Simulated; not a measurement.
# Si4Tb2Ru2, r2SCAN: a self-consistent calculation at fixed positions

Program: an electronic-structure code (development build), plane waves with its own PAW datasets. The cell is a known structure type with other elements put in, at an estimated volume. It was generated, and needn't be a real material.

## Input

Lengths are in Å, energies in eV and positions fractional. Keys for the starting density, mixing and convergence are left out.

```yaml
crystal:
  lattice:
    - [4.02822, 0.0, 0.0]
    - [2.01411, -8.268597, 0.0]
    - [0.0, 0.0, -3.995759]
  atoms:
    - { symbol: Si, position: [0.7495, 0.501, 0.75] }
    - { symbol: Si, position: [0.2505, 0.499, 0.25] }
    - { symbol: Tb, position: [0.1063, 0.7874, 0.75] }
    - { symbol: Tb, position: [0.8937, 0.2126, 0.25] }
    - { symbol: Ru, position: [0.3221, 0.3558, 0.75] }
    - { symbol: Ru, position: [0.6779, 0.6442, 0.25] }
    - { symbol: Si, position: [0.4596, 0.0808, 0.75] }
    - { symbol: Si, position: [0.5404, 0.9192, 0.25] }
kpoints:
  mp_grid: { grid: [5, 2, 5], shift: [0.5, 0.0, 0.0] }
magnetization:
  spin_polarized: false
scf:
  occupations: { method: cold, width: 0.0396 }
hamiltonian:
  pseudopotentials: { kind: paw }
  xc: r2scan
basis:
  ecutwfc: 500
```

## Result

- Free energy: -34245.6759 eV per cell, -4280.7095 eV per atom (its zero depends on the PAW datasets)
- Energy extrapolated to zero smearing: -34245.6759 eV per cell
- Valence electrons: 86
- k-points at the start of the run: 18
- Spin: not polarised

Electrons near each atom are the smooth valence density's integral over a sphere (radii in Å: Si 1.40, Tb 1.40, Ru 1.40). The spheres may overlap, only waves up to 11 Å⁻¹ are summed, and the values aren't ionic charges.

| Atom | Electrons |
|---|---|
| Si 1 | 4.13 |
| Si 2 | 4.13 |
| Tb 3 | 16.86 |
| Tb 4 | 16.86 |
| Ru 5 | 15.88 |
| Ru 6 | 15.88 |
| Si 7 | 3.75 |
| Si 8 | 3.75 |

Long-wave Fourier components of the smooth valence density, as the integral over the cell of the density times exp(-iG·r), in electrons:

| h k l | d, Å | Re | Im |
|---|---|---|---|
| 0 1 0 | 8.269 | -11.1 | 0.00 |
| 0 2 0 | 4.134 | -24.9 | 0.00 |
| 1 0 0 | 3.914 | 7.53 | 0.00 |
| 1 1 0 | 3.914 | 7.51 | 0.00 |
| 0 1 1 | 3.598 | -6.16 | 0.00 |
| 0 1 -1 | 3.598 | 6.16 | 0.00 |
| 1 2 0 | 3.252 | 8.22 | 0.00 |
| 1 -1 0 | 3.252 | 8.27 | 0.00 |
| 0 2 1 | 2.873 | -26.6 | 0.00 |
| 0 2 -1 | 2.873 | 26.6 | 0.00 |
| 1 0 1 | 2.796 | 28.5 | 0.00 |
| 1 0 -1 | 2.796 | -28.5 | 0.00 |
| 1 1 1 | 2.796 | -28.5 | 0.00 |
| 1 1 -1 | 2.796 | 28.5 | 0.00 |

This state isn't known to be the ground state. Spin polarisation was switched off, and a magnetic state may lie much lower.
